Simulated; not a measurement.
# SnRhSe4Cu2, r2SCAN +U with spin-orbit coupling: a self-consistent calculation at fixed positions

Program: an electronic-structure code (development build), plane waves with its own PAW datasets. The cell is a known structure type with other elements put in, then strained and with its atoms displaced. It was generated, and needn't be a real material.

## Input

Lengths are in Å, energies in eV and positions fractional. Keys for the starting density, mixing and convergence are left out.

```yaml
crystal:
  lattice:
    - [-0.064318, 5.776857, 0.038408]
    - [5.779796, -0.064318, 0.131974]
    - [2.725792, 2.81787, -5.690505]
  atoms:
    - { symbol: Sn, position: [0.458292, 0.486261, 0.019634] }
    - { symbol: Rh, position: [0.981253, 0.041365, 0.990668], spin: 1, spin_axis: [0.39445, 0.40778, -0.82348] }
    - { symbol: Se, position: [0.372237, 0.405998, 0.714669] }
    - { symbol: Se, position: [0.631025, 0.114591, 0.286345] }
    - { symbol: Se, position: [0.856102, 0.897458, 0.740747] }
    - { symbol: Se, position: [0.128279, 0.6043, 0.283344] }
    - { symbol: Cu, position: [0.723663, 0.255263, 0.515146], spin: 1, spin_axis: [0.39445, 0.40778, -0.82348] }
    - { symbol: Cu, position: [0.279498, 0.747736, 0.492124], spin: 1, spin_axis: [0.39445, 0.40778, -0.82348] }
kpoints:
  mp_grid: { grid: [4, 4, 3], shift: [0.0, 0.0, 0.5] }
magnetization:
  noncollinear: true
  spin_orbit: true
scf:
  occupations: { method: fermi_dirac }
hamiltonian:
  pseudopotentials: { kind: paw_fr }
  xc: r2scan
  hubbard:
    projectors: all-electron-ortho-atomic
    sites: [{ species: Cu, l: d, u: 3.98, j: 0.63 }]
total_charge: -1
basis:
  ecutwfc: 500
```

## Result

- Free energy: -47586.6820 eV per cell, -5948.3352 eV per atom (its zero depends on the PAW datasets)
- Energy extrapolated to zero smearing: -47586.6478 eV per cell
- Valence electrons: 134
- k-points at the start of the run: 48
- Spin: spinor wavefunctions
- Total spin moment of the cell: about (0.8, 0.8, -1.6) μB

Electrons near each atom are the smooth valence density's integral over a sphere (radii in Å: Sn 1.40, Rh 1.40, Se 1.40, Cu 1.40). The spheres may overlap, only waves up to 11 Å⁻¹ are summed, and the values aren't ionic charges. The spin moments are the program's own, under a smooth weight round each atom that overlaps its neighbours', so an atom can show some of a neighbour's spin and they needn't add up to the total.

| Atom | Electrons | Spin moment (x, y, z), μB |
|---|---|---|
| Sn 1 | 12.34 | 0.00, 0.00, 0.00 |
| Rh 2 | 16.12 | 0.45, 0.46, -0.93 |
| Se 3 | 15.30 | 0.03, 0.03, -0.05 |
| Se 4 | 15.27 | 0.03, 0.04, -0.07 |
| Se 5 | 15.11 | 0.04, 0.04, -0.08 |
| Se 6 | 15.25 | 0.01, 0.01, -0.02 |
| Cu 7 | 18.79 | 0.02, 0.02, -0.04 |
| Cu 8 | 18.75 | 0.01, 0.01, -0.03 |

Eigenvalues of the Hubbard occupation matrices (spin and orbital together):

- Cu 7 3d: 0.97 0.98 0.98 0.98 0.99 0.99 0.99 0.99 0.99 0.99
- Cu 8 3d: 0.97 0.98 0.98 0.99 0.99 0.99 0.99 0.99 0.99 0.99

Long-wave Fourier components of the smooth valence density, as its integral over the cell times exp(-iG·r), in electrons:

| h k l | d, Å | Re | Im |
|---|---|---|---|
| 0 0 1 | 5.771 | -18.7 | 0.56 |
| 0 1 0 | 5.261 | 0.93 | -4.76 |
| 1 0 0 | 5.194 | -3.39 | -0.01 |
| 1 0 1 | 5.136 | 7.29 | 1.22 |
| 0 1 1 | 5.072 | 6.60 | -0.58 |
| 1 -1 0 | 4.131 | -10.5 | 15.9 |
| 1 1 1 | 4.038 | -10.0 | -2.34 |
| 1 -1 1 | 3.396 | 49.3 | 48.6 |
| 1 1 0 | 3.376 | 51.0 | 47.3 |
| 1 -1 -1 | 3.323 | 53.1 | -39.2 |
| 0 1 -1 | 3.272 | 3.60 | -4.55 |
| 1 1 2 | 3.245 | 46.0 | -45.1 |
| 1 0 -1 | 3.223 | 13.2 | -0.46 |
| 1 0 2 | 3.181 | -1.39 | 3.49 |

This state isn't known to be the ground state.
